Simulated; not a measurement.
# La2Rh2As2O2Sb4Au2Nd2, r2SCAN: a self-consistent calculation at fixed positions

Program: an electronic-structure code (development build), plane waves with its own PAW datasets. The cell is a stack of two films. It was generated, and needn't be a real material.

## Input

Lengths are in Å, energies in eV and positions fractional. Keys for the starting density, mixing and convergence are left out.

```yaml
crystal:
  lattice:
    - [4.455371, -0.020914, -0.116628]
    - [0.047694, -9.66354, -0.153793]
    - [-0.245727, 0.142087, 9.275542]
  atoms:
    - { symbol: La, position: [0.414893, 0.214199, 0.220312] }
    - { symbol: La, position: [0.886511, 0.889061, 0.29902] }
    - { symbol: Rh, position: [0.382317, 0.590461, 0.162908] }
    - { symbol: Rh, position: [0.880724, 0.506749, 0.353958] }
    - { symbol: As, position: [0.393036, 0.806114, 0.031306] }
    - { symbol: As, position: [0.907011, 0.470573, 0.100958] }
    - { symbol: O, position: [0.390341, 0.009038, 0.352772] }
    - { symbol: O, position: [0.87658, 0.088902, 0.164451] }
    - { symbol: Sb, position: [0.005709, 0.277222, 0.584039] }
    - { symbol: Sb, position: [0.518702, 0.276626, 0.852438] }
    - { symbol: Au, position: [0.021281, 0.763707, 0.578126] }
    - { symbol: Au, position: [0.526651, 0.774806, 0.837714] }
    - { symbol: Nd, position: [0.528714, 0.027164, 0.583008] }
    - { symbol: Nd, position: [0.004665, 0.514929, 0.842436] }
    - { symbol: Sb, position: [0.501904, 0.428502, 0.58125] }
    - { symbol: Sb, position: [0.013097, 0.110843, 0.836957] }
kpoints:
  mp_grid: { grid: [4, 2, 2], shift: [0.5, 0.0, 0.0] }
magnetization:
  spin_polarized: false
scf:
  occupations: { method: cold, width: 0.0292 }
hamiltonian:
  pseudopotentials: { kind: paw }
  xc: r2scan
basis:
  ecutwfc: 500
```

## Result

- Free energy: -103239.0166 eV per cell, -6452.4385 eV per atom (its zero depends on the PAW datasets)
- Energy extrapolated to zero smearing: -103239.0160 eV per cell
- Valence electrons: 224
- k-points at the start of the run: 8
- Spin: not polarised

Electrons near each atom are the smooth valence density's integral over a sphere (radii in Å: La 1.40, Rh 1.40, As 1.40, O 0.95, Sb 1.40, Au 1.40, Nd 1.40). The spheres may overlap, only waves up to 11 Å⁻¹ are summed, and the values aren't ionic charges.

| Atom | Electrons |
|---|---|
| La 1 | 8.08 |
| La 2 | 8.17 |
| Rh 3 | 16.15 |
| Rh 4 | 16.09 |
| As 5 | 15.14 |
| As 6 | 14.39 |
| O 7 | 5.71 |
| O 8 | 5.60 |
| Sb 9 | 13.34 |
| Sb 10 | 13.30 |
| Au 11 | 17.78 |
| Au 12 | 18.37 |
| Nd 13 | 11.61 |
| Nd 14 | 11.64 |
| Sb 15 | 13.22 |
| Sb 16 | 13.16 |

Long-wave Fourier components of the smooth valence density, as its integral over the cell times exp(-iG·r), in electrons:

| h k l | d, Å | Re | Im |
|---|---|---|---|
| 0 1 0 | 9.660 | -20.9 | 5.52 |
| 0 0 1 | 9.263 | 3.38 | 11.5 |
| 0 1 -1 | 6.791 | -13.6 | -2.43 |
| 0 1 1 | 6.585 | 1.37 | 22.4 |
| 0 2 0 | 4.830 | 1.09 | 4.83 |
| 0 0 2 | 4.631 | -4.71 | -10.9 |
| 1 0 0 | 4.451 | 0.08 | 2.74 |
| 0 2 -1 | 4.338 | 2.73 | 26.4 |
| 0 2 1 | 4.229 | -18.1 | -49.0 |
| 0 1 -2 | 4.227 | -3.40 | -1.69 |
| 0 1 2 | 4.127 | 0.09 | 20.0 |
| 1 0 -1 | 4.096 | -19.9 | -3.64 |
| 1 1 0 | 4.055 | -3.93 | -16.1 |
| 1 -1 0 | 4.029 | -22.0 | 1.74 |

This state isn't known to be the ground state.
